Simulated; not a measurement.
# Ca2Ni8Ga2, r2SCAN +U: a self-consistent calculation at fixed positions

Program: an electronic-structure code (development build), plane waves with its own PAW datasets. The cell is a known structure type with other elements put in, at an estimated volume. It was generated, and needn't be a real material.

## Input

Lengths are in Å, energies in eV and positions fractional. Keys for the starting density, mixing and convergence are left out.

```yaml
crystal:
  lattice:
    - [2.669886, 4.624373, 0.0]
    - [-2.669886, 4.624373, 0.0]
    - [0.0, 0.0, 7.213856]
  atoms:
    - { symbol: Ca, position: [0.0, 0.0, 0.5] }
    - { symbol: Ni, position: [0.5, 0.5, 0.2054] }
    - { symbol: Ni, position: [0.5, 0.0, 0.2054] }
    - { symbol: Ni, position: [0.0, 0.5, 0.2054] }
    - { symbol: Ni, position: [0.0, 0.5, 0.7946] }
    - { symbol: Ni, position: [0.5, 0.0, 0.7946] }
    - { symbol: Ni, position: [0.5, 0.5, 0.7946] }
    - { symbol: Ni, position: [0.3333, 0.3334, 0.5] }
    - { symbol: Ni, position: [0.6666, 0.6667, 0.5] }
    - { symbol: Ca, position: [0.0, 0.0, 0.0] }
    - { symbol: Ga, position: [0.3333, 0.3334, 0.0] }
    - { symbol: Ga, position: [0.6666, 0.6667, 0.0] }
kpoints:
  mp_grid: { grid: [4, 4, 3], shift: [0.0, 0.0, 0.5] }
magnetization:
  spin_polarized: false
scf:
  occupations: { method: cold, width: 0.056 }
  lower_state_search: "off"
hamiltonian:
  pseudopotentials: { kind: paw }
  xc: r2scan
  hubbard:
    projectors: all-electron-ortho-atomic
    sites: [{ species: Ni, l: d, u_eff: 1.61 }]
basis:
  ecutwfc: 500
```

## Result

- Free energy: -57979.2187 eV per cell, -4831.6016 eV per atom (its zero depends on the PAW datasets)
- Energy extrapolated to zero smearing: -57979.2175 eV per cell
- Valence electrons: 190
- k-points at the start of the run: 14
- Spin: not polarised

Electrons near each atom are the smooth valence density's integral over a sphere (radii in Å: Ca 1.40, Ni 1.38, Ga 1.40). The spheres may overlap, only waves up to 11 Å⁻¹ are summed, and the values aren't ionic charges.

| Atom | Electrons |
|---|---|
| Ca 1 | 8.39 |
| Ni 2 | 18.02 |
| Ni 3 | 18.02 |
| Ni 4 | 18.02 |
| Ni 5 | 18.02 |
| Ni 6 | 18.02 |
| Ni 7 | 18.02 |
| Ni 8 | 17.49 |
| Ni 9 | 17.49 |
| Ca 10 | 8.68 |
| Ga 11 | 13.61 |
| Ga 12 | 13.61 |

Eigenvalues of the Hubbard occupation matrices (for one spin):

- Ni 2 3d: 0.87 0.88 0.90 0.93 0.94
- Ni 3 3d: 0.87 0.88 0.89 0.93 0.94
- Ni 4 3d: 0.87 0.88 0.89 0.93 0.94
- Ni 5 3d: 0.87 0.88 0.89 0.93 0.94
- Ni 6 3d: 0.87 0.88 0.89 0.93 0.94
- Ni 7 3d: 0.87 0.88 0.90 0.93 0.94
- Ni 8 3d: 0.88 0.88 0.91 0.93 0.93
- Ni 9 3d: 0.88 0.88 0.91 0.93 0.93

Long-wave Fourier components of the smooth valence density, as its integral over the cell times exp(-iG·r), in electrons:

| h k l | d, Å | Re | Im |
|---|---|---|---|
| 0 0 1 | 7.214 | 18.3 | 0.00 |
| 0 1 0 | 4.624 | -43.8 | 0.01 |
| 1 0 0 | 4.624 | -43.8 | -0.01 |
| 1 1 0 | 4.624 | -43.8 | 0.00 |
| 0 1 1 | 3.893 | -3.52 | 0.00 |
| 0 1 -1 | 3.893 | -3.52 | 0.00 |
| 1 0 1 | 3.893 | -3.52 | 0.00 |
| 1 0 -1 | 3.893 | -3.52 | 0.00 |
| 1 1 1 | 3.893 | -3.52 | 0.00 |
| 1 1 -1 | 3.893 | -3.52 | 0.00 |
| 0 0 2 | 3.607 | -12.6 | 0.00 |
| 0 1 2 | 2.844 | 11.1 | 0.01 |
| 0 1 -2 | 2.844 | 11.1 | 0.01 |
| 1 0 2 | 2.844 | 11.1 | -0.01 |

This state isn't known to be the ground state.
